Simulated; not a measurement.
# Bi4Pb2CdS9, a composed functional: a self-consistent calculation at fixed positions

Program: an electronic-structure code (development build), plane waves with its own PAW datasets. The cell is disordered. It was generated, and needn't be a real material.

## Input

Lengths are in Å, energies in eV and positions fractional. Keys for the starting density, mixing and convergence are left out.

```yaml
crystal:
  lattice:
    - [8.59079, 0.196503, -0.342129]
    - [-0.770008, 7.653964, -0.670375]
    - [1.379913, 0.772926, 6.2286]
  atoms:
    - { symbol: Bi, position: [0.06396, 0.781761, 0.13962] }
    - { symbol: Bi, position: [0.551797, 0.121848, 0.540789] }
    - { symbol: Bi, position: [0.555712, 0.704428, 0.782218] }
    - { symbol: Bi, position: [0.40428, 0.997307, 0.120102] }
    - { symbol: Pb, position: [0.230906, 0.857587, 0.642823] }
    - { symbol: Pb, position: [0.691135, 0.801152, 0.273776] }
    - { symbol: Cd, position: [0.450163, 0.462485, 0.311206] }
    - { symbol: S, position: [0.144214, 0.477703, 0.869991] }
    - { symbol: S, position: [0.11801, 0.526088, 0.464501] }
    - { symbol: S, position: [0.999394, 0.099706, 0.89821] }
    - { symbol: S, position: [0.703443, 0.207176, 0.919565] }
    - { symbol: S, position: [0.822958, 0.382258, 0.539408] }
    - { symbol: S, position: [0.145081, 0.254434, 0.198879] }
    - { symbol: S, position: [0.930367, 0.046297, 0.472321] }
    - { symbol: S, position: [0.900497, 0.651153, 0.780565] }
    - { symbol: S, position: [0.416061, 0.33871, 0.890385] }
kpoints:
  mp_grid: { grid: [2, 3, 3], shift: [0.0, 0.0, 0.0] }
magnetization:
  spin_polarized: false
scf:
  occupations: { method: gaussian, width: 0.031 }
  lower_state_search: "off"
hamiltonian:
  pseudopotentials: { kind: paw }
  xc: { exchange: b88, correlation: vwn5 }
basis:
  ecutwfc: 420
```

## Result

- Free energy: -90879.9149 eV per cell, -5679.9947 eV per atom (its zero depends on the PAW datasets)
- Energy extrapolated to zero smearing: -90879.9133 eV per cell
- Valence electrons: 162
- k-points at the start of the run: 10
- Spin: not polarised

Electrons near each atom are the smooth valence density's integral over a sphere (radii in Å: Bi 1.40, Pb 1.40, Cd 1.40, S 1.32). The spheres may overlap, only waves up to 11 Å⁻¹ are summed, and the values aren't ionic charges.

| Atom | Electrons |
|---|---|
| Bi 1 | 12.70 |
| Bi 2 | 12.74 |
| Bi 3 | 12.73 |
| Bi 4 | 12.79 |
| Pb 5 | 11.92 |
| Pb 6 | 11.97 |
| Cd 7 | 18.61 |
| S 8 | 5.06 |
| S 9 | 5.11 |
| S 10 | 5.00 |
| S 11 | 5.03 |
| S 12 | 5.00 |
| S 13 | 5.00 |
| S 14 | 5.02 |
| S 15 | 5.08 |
| S 16 | 5.13 |

Long-wave Fourier components of the smooth valence density, as its integral over the cell times exp(-iG·r), in electrons:

| h k l | d, Å | Re | Im |
|---|---|---|---|
| 1 0 0 | 8.436 | -23.7 | -9.84 |
| 0 1 0 | 7.698 | 5.77 | 15.2 |
| 0 0 1 | 6.321 | -4.70 | -10.3 |
| 1 -1 0 | 5.918 | 1.68 | -6.70 |
| 1 0 1 | 5.562 | 3.32 | -0.83 |
| 1 1 0 | 5.480 | 3.32 | 10.5 |
| 0 1 1 | 4.952 | 3.73 | 7.06 |
| 0 1 -1 | 4.821 | 5.18 | 3.80 |
| 1 0 -1 | 4.670 | 12.1 | -13.2 |
| 1 -1 1 | 4.567 | 4.14 | -22.3 |
| 1 1 1 | 4.452 | 8.54 | -1.24 |
| 2 0 0 | 4.218 | 26.0 | -10.7 |
| 1 -1 -1 | 4.109 | 6.13 | 16.4 |
| 1 1 -1 | 3.886 | -22.3 | -8.70 |

This state isn't known to be the ground state.
